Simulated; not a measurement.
# Ba3In2O6, PBEsol: a self-consistent calculation at fixed positions

Program: an electronic-structure code (development build), plane waves with its own PAW datasets. The cell is a known structure type with other elements put in, at an estimated volume, with no exact symmetry. It was generated, and needn't be a real material.

## Input

Lengths are in Å, energies in eV and positions fractional. Keys for the starting density, mixing and convergence are left out.

```yaml
crystal:
  lattice:
    - [0.00140879, 4.27071753, -0.01395798]
    - [4.2594056, 0.00140879, -0.00702872]
    - [2.14862555, 2.17224307, -11.05940507]
  atoms:
    - { symbol: Ba, position: [0.488522, 0.494541, 0.004751] }
    - { symbol: Ba, position: [0.262032, 0.28534, 0.356409] }
    - { symbol: Ba, position: [0.636905, 0.690244, 0.636642] }
    - { symbol: In, position: [0.08056, 0.121049, 0.80854] }
    - { symbol: In, position: [0.922645, 0.893274, 0.197361] }
    - { symbol: O, position: [0.624758, 0.027353, 0.810571] }
    - { symbol: O, position: [0.039101, 0.543047, 0.836269] }
    - { symbol: O, position: [0.488425, 0.855839, 0.173364] }
    - { symbol: O, position: [0.929934, 0.389275, 0.17061] }
    - { symbol: O, position: [0.226857, 0.21204, 0.599788] }
    - { symbol: O, position: [0.857774, 0.822159, 0.4033] }
kpoints:
  mp_grid: { grid: [4, 4, 2], shift: [0.0, 0.0, 0.5] }
magnetization:
  spin_polarized: false
scf:
  occupations: { method: gaussian, width: 0.0131 }
  lower_state_search: "off"
hamiltonian:
  pseudopotentials: { kind: paw }
  xc: pbesol
basis:
  ecutwfc: 420
```

## Result

- Free energy: -32010.5117 eV per cell, -2910.0465 eV per atom (its zero depends on the PAW datasets)
- Energy extrapolated to zero smearing: -32010.5117 eV per cell
- Valence electrons: 92
- k-points at the start of the run: 16
- Spin: not polarised

Electrons near each atom are the smooth valence density's integral over a sphere (radii in Å: Ba 1.40, In 1.40, O 0.95). The spheres may overlap, only waves up to 11 Å⁻¹ are summed, and the values aren't ionic charges.

| Atom | Electrons |
|---|---|
| Ba 1 | 7.39 |
| Ba 2 | 7.40 |
| Ba 3 | 7.37 |
| In 4 | 11.89 |
| In 5 | 11.77 |
| O 6 | 5.62 |
| O 7 | 5.66 |
| O 8 | 5.64 |
| O 9 | 5.62 |
| O 10 | 5.50 |
| O 11 | 5.53 |

Long-wave Fourier components of the smooth valence density, as its integral over the cell times exp(-iG·r), in electrons:

| h k l | d, Å | Re | Im |
|---|---|---|---|
| 0 0 1 | 11.049 | 6.98 | -0.42 |
| 0 0 2 | 5.524 | -21.3 | -0.51 |
| 1 0 1 | 4.198 | 6.05 | 0.09 |
| 1 0 0 | 4.188 | 11.9 | 1.31 |
| 0 1 1 | 4.185 | 6.82 | -0.14 |
| 0 1 0 | 4.180 | 8.23 | -0.23 |
| 1 0 2 | 3.705 | -8.84 | 4.91 |
| 0 1 2 | 3.693 | -7.14 | 1.79 |
| 1 0 -1 | 3.684 | -5.34 | 4.63 |
| 0 0 3 | 3.683 | -19.1 | 0.13 |
| 0 1 -1 | 3.682 | -12.1 | 0.71 |
| 1 0 3 | 3.081 | -15.1 | -5.76 |
| 0 1 3 | 3.072 | -14.1 | -3.47 |
| 0 1 -2 | 3.062 | -16.8 | -1.57 |

This state isn't known to be the ground state.
